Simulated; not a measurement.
# Mg4Pt2Si2, PBE: a self-consistent calculation at fixed positions

Program: an electronic-structure code (development build), plane waves with its own PAW datasets. The cell is strained, with displaced atoms. It was generated, and needn't be a real material.

## Input

Lengths are in Å, energies in eV and positions fractional. Keys for the starting density, mixing and convergence are left out.

```yaml
crystal:
  lattice:
    - [2.101264, 3.652081, 0.004406]
    - [-2.109236, 3.656684, -0.000782]
    - [0.010417, 0.004201, 8.460332]
  atoms:
    - { symbol: Mg, position: [0.325188, 0.307213, 0.581442] }
    - { symbol: Mg, position: [0.725611, 0.60882, 0.090455] }
    - { symbol: Mg, position: [0.35577, 0.329702, 0.916742] }
    - { symbol: Mg, position: [0.664885, 0.637709, 0.433606] }
    - { symbol: Pt, position: [0.345387, 0.348834, 0.23952] }
    - { symbol: Pt, position: [0.66926, 0.674644, 0.762682] }
    - { symbol: Si, position: [0.984678, 0.046637, 0.218654] }
    - { symbol: Si, position: [0.996077, 0.029149, 0.73947] }
kpoints:
  mp_grid: { grid: [5, 5, 2], shift: [0.5, 0.5, 0.5] }
magnetization:
  spin_polarized: false
scf:
  occupations: { method: fermi_dirac }
  lower_state_search: "off"
hamiltonian:
  pseudopotentials: { kind: paw }
  xc: pbe
basis:
  ecutwfc: 420
```

## Result

- Free energy: -34016.6005 eV per cell, -4252.0751 eV per atom (its zero depends on the PAW datasets)
- Energy extrapolated to zero smearing: -34016.5603 eV per cell
- Valence electrons: 84
- k-points at the start of the run: 25
- Spin: not polarised

Electrons near each atom are the smooth valence density's integral over a sphere (radii in Å: Mg 1.40, Pt 1.40, Si 1.40). The spheres may overlap, only waves up to 11 Å⁻¹ are summed, and the values aren't ionic charges.

| Atom | Electrons |
|---|---|
| Mg 1 | 9.21 |
| Mg 2 | 9.43 |
| Mg 3 | 9.23 |
| Mg 4 | 9.09 |
| Pt 5 | 17.31 |
| Pt 6 | 17.30 |
| Si 7 | 3.68 |
| Si 8 | 3.63 |

Long-wave Fourier components of the smooth valence density, as the integral over the cell of the density times exp(-iG·r), in electrons:

| h k l | d, Å | Re | Im |
|---|---|---|---|
| 0 0 1 | 8.460 | 2.19 | 0.46 |
| 0 0 2 | 4.230 | -14.3 | -1.96 |
| 1 1 0 | 3.654 | -22.8 | -0.39 |
| 0 1 0 | 3.652 | -27.4 | -3.10 |
| 1 0 0 | 3.645 | -23.3 | 2.15 |
| 1 1 1 | 3.356 | 8.85 | -1.41 |
| 0 1 -1 | 3.355 | 6.94 | -4.26 |
| 1 1 -1 | 3.354 | -8.39 | 5.48 |
| 0 1 1 | 3.351 | -11.0 | 2.95 |
| 1 0 1 | 3.351 | -6.65 | 0.43 |
| 1 0 -1 | 3.344 | 8.12 | 2.13 |
| 0 0 3 | 2.820 | -8.09 | 0.37 |
| 1 1 2 | 2.767 | 1.44 | 0.42 |
| 0 1 -2 | 2.767 | 3.52 | -1.73 |

This state isn't known to be the ground state.
